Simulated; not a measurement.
# C3O3NH7, a composed functional: a self-consistent calculation at fixed positions

Program: an electronic-structure code (development build), plane waves with its own PAW datasets. The system is an isolated atom, molecule or cluster in a periodic box.

## Input

Lengths are in Å, energies in eV and positions fractional. Keys for the starting density, mixing and convergence are left out.

```yaml
crystal:
  lattice:
    - [11.121171, 0.0, 0.0]
    - [0.0, 11.105495, 0.0]
    - [0.0, 0.0, 12.76065]
  atoms:
    - { symbol: C, position: [0.509354015, 0.509463967, 0.454794967] }
    - { symbol: C, position: [0.534552174, 0.47050961, 0.568085819] }
    - { symbol: O, position: [0.434729824, 0.48485452, 0.620785664] }
    - { symbol: C, position: [0.414548855, 0.611845795, 0.651274435] }
    - { symbol: O, position: [0.581463263, 0.353802988, 0.568763442] }
    - { symbol: "N", position: [0.417120094, 0.451081365, 0.407775024] }
    - { symbol: O, position: [0.394302386, 0.481427014, 0.301840092] }
    - { symbol: H, position: [0.560435499, 0.567098745, 0.414159565] }
    - { symbol: H, position: [0.615248863, 0.517519262, 0.592318828] }
    - { symbol: H, position: [0.49846592, 0.64927375, 0.687078238] }
    - { symbol: H, position: [0.413883327, 0.653173883, 0.577074939] }
    - { symbol: H, position: [0.346337244, 0.624606893, 0.698159908] }
    - { symbol: H, position: [0.653662756, 0.346826117, 0.549168959] }
    - { symbol: H, position: [0.375012773, 0.562712998, 0.304768906] }
kpoints:
  mp_grid: { grid: [1, 1, 1], shift: [0.0, 0.0, 0.0] }
magnetization:
  spin_polarized: false
scf:
  occupations: { method: fermi_dirac }
  lower_state_search: "off"
hamiltonian:
  pseudopotentials: { kind: paw }
  xc: { exchange: r2scan, correlation: pbe }
basis:
  ecutwfc: 500
```

## Result

- Free energy: -2951.9528 eV per cell, -210.8538 eV per atom (its zero depends on the PAW datasets)
- Energy extrapolated to zero smearing: -2951.9528 eV per cell
- Valence electrons: 42
- k-points at the start of the run: 1
- Spin: not polarised

Electrons near each atom are the smooth valence density's integral over a sphere (radii in Å: C 1.06, O 0.95, N 1.02, H 0.66). The spheres may overlap, only waves up to 11 Å⁻¹ are summed, and the values aren't ionic charges.

| Atom | Electrons |
|---|---|
| C 1 | 4.73 |
| C 2 | 5.35 |
| O 3 | 6.09 |
| C 4 | 4.77 |
| O 5 | 6.17 |
| N 6 | 5.27 |
| O 7 | 5.99 |
| H 8 | 1.00 |
| H 9 | 0.93 |
| H 10 | 0.86 |
| H 11 | 0.95 |
| H 12 | 1.04 |
| H 13 | 1.44 |
| H 14 | 1.17 |

Long-wave Fourier components of the smooth valence density, as its integral over the cell times exp(-iG·r), in electrons:

| h k l | d, Å | Re | Im |
|---|---|---|---|
| 0 0 1 | 12.761 | -29.5 | 3.59 |
| 1 0 0 | 11.121 | -35.4 | -6.80 |
| 0 1 0 | 11.105 | -35.4 | -3.48 |
| 1 0 1 | 8.384 | 22.3 | -1.57 |
| 1 0 -1 | 8.384 | 28.4 | 5.47 |
| 0 1 1 | 8.377 | 22.9 | 3.10 |
| 0 1 -1 | 8.377 | 26.3 | 5.26 |
| 1 1 0 | 7.858 | 33.6 | 9.93 |
| 1 -1 0 | 7.858 | 26.4 | 4.04 |
| 1 1 1 | 6.691 | -19.8 | -1.32 |
| 1 1 -1 | 6.691 | -28.2 | -10.7 |
| 1 -1 1 | 6.691 | -16.8 | -0.93 |
| 1 -1 -1 | 6.691 | -20.1 | 2.80 |
| 0 0 2 | 6.380 | 5.36 | -8.38 |

This state isn't known to be the ground state.
